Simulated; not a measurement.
# Cl4Nb2S4, LDA: a self-consistent calculation at fixed positions

Program: an electronic-structure code (development build), plane waves with its own PAW datasets. The cell is strained, with displaced atoms. It was generated, and needn't be a real material.

## Input

Lengths are in Å, energies in eV and positions fractional. Keys for the starting density, mixing and convergence are left out.

```yaml
crystal:
  lattice:
    - [5.974492, -0.09229, -0.005398]
    - [3.068768, -5.579922, -0.00701]
    - [2.294196, -0.040212, -6.490154]
  atoms:
    - { symbol: Cl, position: [0.44361, 0.580792, 0.260155] }
    - { symbol: Cl, position: [0.046557, 0.568467, 0.746052] }
    - { symbol: Cl, position: [0.508664, 0.461824, 0.804238] }
    - { symbol: Cl, position: [0.025241, 0.380743, 0.237601] }
    - { symbol: Nb, position: [0.110704, 0.729855, 0.995466] }
    - { symbol: Nb, position: [0.840683, 0.288908, 0.982786] }
    - { symbol: S, position: [0.869839, 0.996393, 0.311378] }
    - { symbol: S, position: [0.213883, 0.95504, 0.66318] }
    - { symbol: S, position: [0.691071, 0.038511, 0.114747] }
    - { symbol: S, position: [0.337114, 0.98349, 0.870339] }
kpoints:
  mp_grid: { grid: [4, 3, 3], shift: [0.5, 0.0, 0.5] }
magnetization:
  spin_polarized: false
scf:
  occupations: { method: fermi_dirac }
  lower_state_search: "off"
hamiltonian:
  pseudopotentials: { kind: paw }
  xc: lda
basis:
  ecutwfc: 420
```

## Result

- Free energy: -16546.0511 eV per cell, -1654.6051 eV per atom (its zero depends on the PAW datasets)
- Energy extrapolated to zero smearing: -16546.0418 eV per cell
- Valence electrons: 78
- k-points at the start of the run: 18
- Spin: not polarised

Electrons near each atom are the smooth valence density's integral over a sphere (radii in Å: Cl 1.28, Nb 1.40, S 1.32). The spheres may overlap, only waves up to 11 Å⁻¹ are summed, and the values aren't ionic charges.

| Atom | Electrons |
|---|---|
| Cl 1 | 6.17 |
| Cl 2 | 6.30 |
| Cl 3 | 6.46 |
| Cl 4 | 6.18 |
| Nb 5 | 11.78 |
| Nb 6 | 11.62 |
| S 7 | 5.59 |
| S 8 | 5.62 |
| S 9 | 6.17 |
| S 10 | 5.73 |

Long-wave Fourier components of the smooth valence density, as the integral over the cell of the density times exp(-iG·r), in electrons:

| h k l | d, Å | Re | Im |
|---|---|---|---|
| 0 0 1 | 6.488 | 26.6 | 1.06 |
| 0 1 0 | 5.532 | -5.40 | 0.91 |
| 1 1 0 | 5.075 | 17.0 | 1.73 |
| 1 0 0 | 4.962 | 13.1 | -2.75 |
| 1 1 1 | 4.754 | 13.3 | 1.67 |
| 1 0 1 | 4.656 | 16.6 | 1.74 |
| 0 1 1 | 4.213 | -5.48 | -3.00 |
| 0 1 -1 | 4.206 | 0.55 | -0.18 |
| 1 1 -1 | 3.515 | 5.08 | 2.56 |
| 1 0 -1 | 3.479 | -0.91 | 3.96 |
| 0 0 2 | 3.244 | -3.24 | 3.53 |
| 1 1 2 | 3.208 | 8.17 | 4.67 |
| 1 0 2 | 3.176 | 6.90 | 2.33 |
| 1 2 0 | 3.125 | -13.1 | 0.80 |

This state isn't known to be the ground state.
